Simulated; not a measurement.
# Pb2S4N4C4, PBE: a self-consistent calculation at fixed positions

Program: an electronic-structure code (development build), plane waves with its own PAW datasets. The cell is disordered. It was generated, and needn't be a real material.

## Input

Lengths are in Å, energies in eV and positions fractional. Keys for the starting density, mixing and convergence are left out.

```yaml
crystal:
  lattice:
    - [5.383072, 0.655805, 0.927943]
    - [0.672266, 6.656866, 0.063183]
    - [-1.142285, -0.078865, 8.036404]
  atoms:
    - { symbol: Pb, position: [0.911198, 0.338956, 0.109367] }
    - { symbol: Pb, position: [0.442439, 0.265665, 0.833473] }
    - { symbol: S, position: [0.059956, 0.054999, 0.425844] }
    - { symbol: S, position: [0.470042, 0.112032, 0.208768] }
    - { symbol: S, position: [0.598042, 0.93623, 0.527478] }
    - { symbol: S, position: [0.910764, 0.399311, 0.657708] }
    - { symbol: "N", position: [0.303285, 0.540676, 0.233786] }
    - { symbol: "N", position: [0.127039, 0.679577, 0.534706] }
    - { symbol: "N", position: [0.63475, 0.816581, 0.834615] }
    - { symbol: "N", position: [0.341766, 0.337175, 0.479038] }
    - { symbol: C, position: [0.212672, 0.91426, 0.741778] }
    - { symbol: C, position: [0.051963, 0.649157, 0.885197] }
    - { symbol: C, position: [0.322589, 0.813807, 0.046151] }
    - { symbol: C, position: [0.91629, 0.803324, 0.175282] }
kpoints:
  mp_grid: { grid: [4, 3, 3], shift: [0.0, 0.5, 0.0] }
magnetization:
  spin_polarized: false
scf:
  occupations: { method: fermi_dirac }
  lower_state_search: "off"
hamiltonian:
  pseudopotentials: { kind: paw }
  xc: pbe
basis:
  ecutwfc: 420
```

## Result

- Free energy: -29916.8349 eV per cell, -2136.9168 eV per atom (its zero depends on the PAW datasets)
- Energy extrapolated to zero smearing: -29916.6270 eV per cell
- Valence electrons: 88
- k-points at the start of the run: 19
- Spin: not polarised

Electrons near each atom are the smooth valence density's integral over a sphere (radii in Å: Pb 1.40, S 1.32, N 1.02, C 1.06). The spheres may overlap, only waves up to 11 Å⁻¹ are summed, and the values aren't ionic charges.

| Atom | Electrons |
|---|---|
| Pb 1 | 11.72 |
| Pb 2 | 11.74 |
| S 3 | 4.78 |
| S 4 | 4.88 |
| S 5 | 4.76 |
| S 6 | 4.82 |
| N 7 | 4.12 |
| N 8 | 4.06 |
| N 9 | 4.15 |
| N 10 | 4.11 |
| C 11 | 2.90 |
| C 12 | 2.95 |
| C 13 | 2.90 |
| C 14 | 2.88 |

Long-wave Fourier components of the smooth valence density, as the integral over the cell of the density times exp(-iG·r), in electrons:

| h k l | d, Å | Re | Im |
|---|---|---|---|
| 0 0 1 | 8.113 | 5.63 | 2.25 |
| 0 1 0 | 6.528 | -1.89 | -10.9 |
| 1 0 0 | 5.366 | 0.41 | -8.68 |
| 0 1 -1 | 5.139 | -3.71 | -5.05 |
| 0 1 1 | 5.034 | -6.61 | -2.97 |
| 1 1 0 | 4.678 | -8.25 | 7.33 |
| 1 0 1 | 4.543 | -0.67 | -3.61 |
| 1 0 -1 | 4.411 | -1.70 | 13.3 |
| 1 1 1 | 4.075 | -5.32 | -10.5 |
| 0 0 2 | 4.056 | -2.13 | -3.92 |
| 1 1 -1 | 4.030 | 3.49 | 0.70 |
| 1 -1 0 | 3.761 | -9.50 | -3.38 |
| 0 1 -2 | 3.478 | 0.97 | -2.60 |
| 1 -1 1 | 3.458 | 2.28 | 0.00 |

This state isn't known to be the ground state.
